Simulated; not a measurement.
# Cl2O5Sr3Au2N, r2SCAN: a self-consistent calculation at fixed positions

Program: an electronic-structure code (development build), plane waves with its own PAW datasets. The cell is a crystal's, with a point defect. It was generated, and needn't be a real material.

## Input

Lengths are in Å, energies in eV and positions fractional. Keys for the starting density, mixing and convergence are left out.

```yaml
crystal:
  lattice:
    - [-0.023398, 4.120078, 0.007074]
    - [4.118462, -0.023398, 0.043657]
    - [1.913637, 2.026643, -12.46146]
  atoms:
    - { symbol: Cl, position: [0.329739, 0.340665, 0.397931] }
    - { symbol: Cl, position: [0.66951, 0.700602, 0.608249] }
    - { symbol: O, position: [0.480164, 0.52239, 0.998748] }
    - { symbol: Sr, position: [0.961692, 0.03039, 0.002739] }
    - { symbol: Sr, position: [0.186292, 0.197723, 0.6829] }
    - { symbol: Sr, position: [0.870109, 0.864618, 0.327551] }
    - { symbol: Au, position: [0.443888, 0.406058, 0.166308] }
    - { symbol: Au, position: [0.577732, 0.574171, 0.853881] }
    - { symbol: O, position: [0.074049, 0.575452, 0.828616] }
    - { symbol: O, position: [0.574421, 0.091636, 0.822383] }
    - { symbol: O, position: [0.901706, 0.435144, 0.186309] }
    - { symbol: O, position: [0.376244, 0.901951, 0.172417] }
    - { symbol: "N", position: [0.273406, 0.741815, 0.498444] }
kpoints:
  mp_grid: { grid: [5, 5, 2], shift: [0.0, 0.0, 0.0] }
magnetization:
  spin_polarized: false
scf:
  occupations: { method: fermi_dirac }
  lower_state_search: "off"
hamiltonian:
  pseudopotentials: { kind: paw }
  xc: r2scan
basis:
  ecutwfc: 500
```

## Result

- Free energy: -42385.8218 eV per cell, -3260.4478 eV per atom (its zero depends on the PAW datasets)
- Energy extrapolated to zero smearing: -42385.7347 eV per cell
- Valence electrons: 117
- k-points at the start of the run: 26
- Spin: not polarised

Electrons near each atom are the smooth valence density's integral over a sphere (radii in Å: Cl 1.28, O 0.95, Sr 1.40, Au 1.40, N 1.02). The spheres may overlap, only waves up to 11 Å⁻¹ are summed, and the values aren't ionic charges.

| Atom | Electrons |
|---|---|
| Cl 1 | 6.22 |
| Cl 2 | 6.23 |
| O 3 | 5.78 |
| Sr 4 | 7.92 |
| Sr 5 | 8.01 |
| Sr 6 | 7.99 |
| Au 7 | 18.16 |
| Au 8 | 18.41 |
| O 9 | 5.65 |
| O 10 | 5.64 |
| O 11 | 5.67 |
| O 12 | 5.64 |
| N 13 | 4.39 |

Long-wave Fourier components of the smooth valence density, as its integral over the cell times exp(-iG·r), in electrons:

| h k l | d, Å | Re | Im |
|---|---|---|---|
| 0 0 1 | 12.485 | 22.4 | -1.14 |
| 0 0 2 | 6.242 | -15.1 | 2.42 |
| 0 0 3 | 4.162 | -24.7 | 4.49 |
| 0 1 0 | 4.077 | -22.6 | 1.95 |
| 1 0 0 | 4.067 | -23.1 | -3.31 |
| 1 0 1 | 4.062 | -18.2 | 5.23 |
| 0 1 1 | 4.049 | -18.7 | -4.97 |
| 0 1 -1 | 3.722 | -5.50 | -3.43 |
| 1 0 -1 | 3.698 | -5.92 | 6.54 |
| 1 0 2 | 3.687 | -6.50 | -0.59 |
| 0 1 2 | 3.660 | -5.48 | 5.05 |
| 0 1 -2 | 3.211 | 15.1 | 7.87 |
| 1 0 -2 | 3.184 | 13.1 | -2.60 |
| 1 0 3 | 3.172 | 14.8 | 0.44 |

This state isn't known to be the ground state.
